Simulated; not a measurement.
# Ba2CaOsO6, a composed functional: a self-consistent calculation at fixed positions

Program: an electronic-structure code (development build), plane waves with its own PAW datasets. The cell is a slab in vacuum. It was generated, and needn't be a real material.

## Input

Lengths are in Å, energies in eV and positions fractional. Keys for the starting density, mixing and convergence are left out.

```yaml
crystal:
  lattice:
    - [5.902685, 0.0, 0.0]
    - [2.991129, 5.149323, 0.0]
    - [0.0, 0.0, 20.62600261]
  atoms:
    - { symbol: Ba, position: [0.477901, 0.442269, 0.54260442] }
    - { symbol: Ba, position: [0.749258, 0.796117, 0.41813177] }
    - { symbol: Ca, position: [0.765512, 0.816752, 0.58789882] }
    - { symbol: Os, position: [0.139464, 0.143697, 0.46532647] }
    - { symbol: O, position: [0.410181, 0.970037, 0.52355782] }
    - { symbol: O, position: [0.288348, 0.2882, 0.41210118] }
    - { symbol: O, position: [0.82598, 0.276126, 0.42818007] }
    - { symbol: O, position: [0.907316, 0.974259, 0.5361986] }
    - { symbol: O, position: [0.947045, 0.433679, 0.52643307] }
    - { symbol: O, position: [0.288692, 0.787896, 0.4254395] }
kpoints:
  mp_grid: { grid: [4, 4, 1], shift: [0.5, 0.0, 0.0] }
magnetization:
  spin_polarized: false
scf:
  occupations: { method: fermi_dirac }
  lower_state_search: "off"
hamiltonian:
  pseudopotentials: { kind: paw }
  xc: { exchange: slater, correlation: pbe }
efield:
  axis: 3
  dipole_correction: true
basis:
  ecutwfc: 420
```

## Result

- Free energy: -27497.5198 eV per cell, -2749.7520 eV per atom (its zero depends on the PAW datasets)
- Energy extrapolated to zero smearing: -27497.3908 eV per cell
- Valence electrons: 82
- k-points at the start of the run: 8
- Spin: not polarised

Electrons near each atom are the smooth valence density's integral over a sphere (radii in Å: Ba 1.40, Ca 1.40, Os 1.40, O 0.95). The spheres may overlap, only waves up to 11 Å⁻¹ are summed, and the values aren't ionic charges.

| Atom | Electrons |
|---|---|
| Ba 1 | 7.32 |
| Ba 2 | 7.32 |
| Ca 3 | 9.08 |
| Os 4 | 15.87 |
| O 5 | 5.67 |
| O 6 | 5.54 |
| O 7 | 5.64 |
| O 8 | 5.58 |
| O 9 | 5.57 |
| O 10 | 5.47 |

Long-wave Fourier components of the smooth valence density, as its integral over the cell times exp(-iG·r), in electrons:

| h k l | d, Å | Re | Im |
|---|---|---|---|
| 0 0 1 | 20.626 | -75.1 | -5.74 |
| 0 0 2 | 10.313 | 56.7 | 9.65 |
| 0 0 3 | 6.875 | -32.8 | -10.3 |
| 0 0 4 | 5.157 | 9.89 | 7.45 |
| 0 1 0 | 5.149 | 11.8 | -4.64 |
| 1 1 0 | 5.138 | -9.32 | -10.7 |
| 1 0 0 | 5.104 | 7.54 | -0.39 |
| 0 1 1 | 4.996 | -15.9 | 4.59 |
| 0 1 -1 | 4.996 | -6.16 | 6.08 |
| 1 1 1 | 4.986 | 2.44 | 10.5 |
| 1 1 -1 | 4.986 | 13.3 | 11.4 |
| 1 0 1 | 4.955 | -13.8 | -0.22 |
| 1 0 -1 | 4.955 | -0.99 | 2.68 |
| 0 1 2 | 4.607 | 17.6 | -5.45 |

This state isn't known to be the ground state.
